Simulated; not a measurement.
# Os3Tb3Ga9, r2SCAN: a self-consistent calculation at fixed positions

Program: an electronic-structure code (development build), plane waves with its own PAW datasets. The cell matches entry 1536155 of the Crystallography Open Database, at 0.982 times its volume per atom.

## Input

Lengths are in Å, energies in eV and positions fractional. Keys for the starting density, mixing and convergence are left out.

```yaml
crystal:
  lattice:
    - [6.369535, 0.0, 0.0]
    - [0.0, 6.369535, 0.0]
    - [0.0, 0.0, 6.369535]
  atoms:
    - { symbol: Os, position: [0.0, 0.5, 0.5] }
    - { symbol: Os, position: [0.5, 0.0, 0.5] }
    - { symbol: Os, position: [0.5, 0.5, 0.0] }
    - { symbol: Tb, position: [0.5, 0.0, 0.0] }
    - { symbol: Tb, position: [0.0, 0.5, 0.0] }
    - { symbol: Tb, position: [0.0, 0.0, 0.5] }
    - { symbol: Ga, position: [0.0, 0.0, 0.0] }
    - { symbol: Ga, position: [0.29015, 0.29015, 0.29015] }
    - { symbol: Ga, position: [0.70985, 0.29015, 0.29015] }
    - { symbol: Ga, position: [0.70985, 0.70985, 0.29015] }
    - { symbol: Ga, position: [0.29015, 0.70985, 0.29015] }
    - { symbol: Ga, position: [0.29015, 0.70985, 0.70985] }
    - { symbol: Ga, position: [0.70985, 0.70985, 0.70985] }
    - { symbol: Ga, position: [0.70985, 0.29015, 0.70985] }
    - { symbol: Ga, position: [0.29015, 0.29015, 0.70985] }
kpoints:
  mp_grid: { grid: [3, 3, 3], shift: [0.5, 0.5, 0.5] }
magnetization:
  spin_polarized: false
scf:
  occupations: { method: cold, width: 0.138 }
hamiltonian:
  pseudopotentials: { kind: paw }
  xc: r2scan
basis:
  ecutwfc: 500
```

## Result

- Free energy: -98166.8508 eV per cell, -6544.4567 eV per atom (its zero depends on the PAW datasets)
- Energy extrapolated to zero smearing: -98166.8501 eV per cell
- Valence electrons: 222
- k-points at the start of the run: 14 (the crystal's symmetry wasn't imposed)
- Spin: not polarised

Electrons near each atom are the smooth valence density's integral over a sphere (radii in Å: Os 1.40, Tb 1.40, Ga 1.40). The spheres may overlap, only waves up to 11 Å⁻¹ are summed, and the values aren't ionic charges.

| Atom | Electrons |
|---|---|
| Os 1 | 15.00 |
| Os 2 | 15.00 |
| Os 3 | 15.00 |
| Tb 4 | 16.90 |
| Tb 5 | 16.90 |
| Tb 6 | 16.90 |
| Ga 7 | 11.87 |
| Ga 8 | 12.33 |
| Ga 9 | 12.33 |
| Ga 10 | 12.33 |
| Ga 11 | 12.33 |
| Ga 12 | 12.33 |
| Ga 13 | 12.33 |
| Ga 14 | 12.33 |
| Ga 15 | 12.33 |

Long-wave Fourier components of the smooth valence density, as its integral over the cell times exp(-iG·r), in electrons:

| h k l | d, Å | Re | Im |
|---|---|---|---|
| 0 0 1 | 6.370 | -9.14 | 0.00 |
| 0 1 0 | 6.370 | -9.14 | 0.00 |
| 1 0 0 | 6.370 | -9.14 | 0.00 |
| 0 1 1 | 4.504 | -11.1 | 0.00 |
| 0 1 -1 | 4.504 | -11.0 | 0.00 |
| 1 0 1 | 4.504 | -11.0 | 0.00 |
| 1 0 -1 | 4.504 | -11.1 | 0.00 |
| 1 1 0 | 4.504 | -11.0 | 0.00 |
| 1 -1 0 | 4.504 | -11.1 | 0.00 |
| 1 1 1 | 3.678 | 1.82 | 0.00 |
| 1 1 -1 | 3.678 | 1.82 | 0.00 |
| 1 -1 1 | 3.678 | 1.82 | 0.00 |
| 1 -1 -1 | 3.678 | 1.73 | 0.00 |
| 0 0 2 | 3.185 | 8.89 | 0.00 |

This state isn't known to be the ground state.
